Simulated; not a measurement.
# Ba2CoO6W, a composed functional: a self-consistent calculation at fixed positions

Program: an electronic-structure code (development build), plane waves with its own PAW datasets. The cell is strained, with displaced atoms. It was generated, and needn't be a real material.

## Input

Lengths are in Å, energies in eV and positions fractional. Keys for the starting density, mixing and convergence are left out.

```yaml
crystal:
  lattice:
    - [0.166554, 3.974254, 3.933077]
    - [4.243883, -0.006507, 4.106138]
    - [4.223863, 4.127295, 0.013513]
  atoms:
    - { symbol: Ba, position: [0.21165, 0.283188, 0.241683] }
    - { symbol: Ba, position: [0.713116, 0.762764, 0.792917] }
    - { symbol: Co, position: [0.018354, 0.995927, 0.005513] }
    - { symbol: O, position: [0.728011, 0.295443, 0.232977] }
    - { symbol: O, position: [0.250843, 0.732731, 0.267316] }
    - { symbol: O, position: [0.26516, 0.730755, 0.753763] }
    - { symbol: O, position: [0.734717, 0.250577, 0.754195] }
    - { symbol: O, position: [0.252657, 0.256194, 0.772582] }
    - { symbol: O, position: [0.740494, 0.733004, 0.24492] }
    - { symbol: W, position: [0.503638, 0.532109, 0.457789] }
kpoints:
  mp_grid: { grid: [4, 4, 4], shift: [0.5, 0.5, 0.0] }
magnetization:
  spin_polarized: false
scf:
  occupations: { method: methfessel_paxton, width: 0.073 }
  lower_state_search: "off"
hamiltonian:
  pseudopotentials: { kind: paw }
  xc:
    exchange: { pbe: { weight: 1.0, kappa: 1.149, mu: 0.2363 } }
    correlation: pbe
basis:
  ecutwfc: 420
```

## Result

- Free energy: -30923.0392 eV per cell, -3092.3039 eV per atom (its zero depends on the PAW datasets)
- Energy extrapolated to zero smearing: -30923.0389 eV per cell
- Valence electrons: 87
- k-points at the start of the run: 32
- Spin: not polarised

Electrons near each atom are the smooth valence density's integral over a sphere (radii in Å: Ba 1.40, Co 1.39, O 0.95, W 1.40). The spheres may overlap, only waves up to 11 Å⁻¹ are summed, and the values aren't ionic charges.

| Atom | Electrons |
|---|---|
| Ba 1 | 7.43 |
| Ba 2 | 7.47 |
| Co 3 | 16.58 |
| O 4 | 5.73 |
| O 5 | 5.83 |
| O 6 | 5.66 |
| O 7 | 5.62 |
| O 8 | 5.66 |
| O 9 | 5.86 |
| W 10 | 13.58 |

Long-wave Fourier components of the smooth valence density, as its integral over the cell times exp(-iG·r), in electrons:

| h k l | d, Å | Re | Im |
|---|---|---|---|
| 0 1 0 | 4.778 | 0.28 | 2.49 |
| 1 1 1 | 4.762 | 0.34 | -2.19 |
| 0 0 1 | 4.745 | 8.07 | -3.12 |
| 1 0 0 | 4.511 | 2.34 | -1.52 |
| 0 1 1 | 4.145 | 23.5 | 3.28 |
| 1 0 1 | 4.050 | 22.7 | -0.69 |
| 1 1 0 | 4.007 | 22.8 | -4.50 |
| 1 1 2 | 2.952 | 16.0 | -0.98 |
| 1 2 1 | 2.951 | 17.5 | -2.11 |
| 0 1 -1 | 2.908 | 15.7 | -5.53 |
| 1 -1 0 | 2.844 | 16.2 | 0.88 |
| 1 0 -1 | 2.816 | 15.4 | -0.40 |
| 2 1 1 | 2.792 | 15.8 | -2.29 |
| 1 2 2 | 2.536 | 4.76 | -2.45 |

This state isn't known to be the ground state.
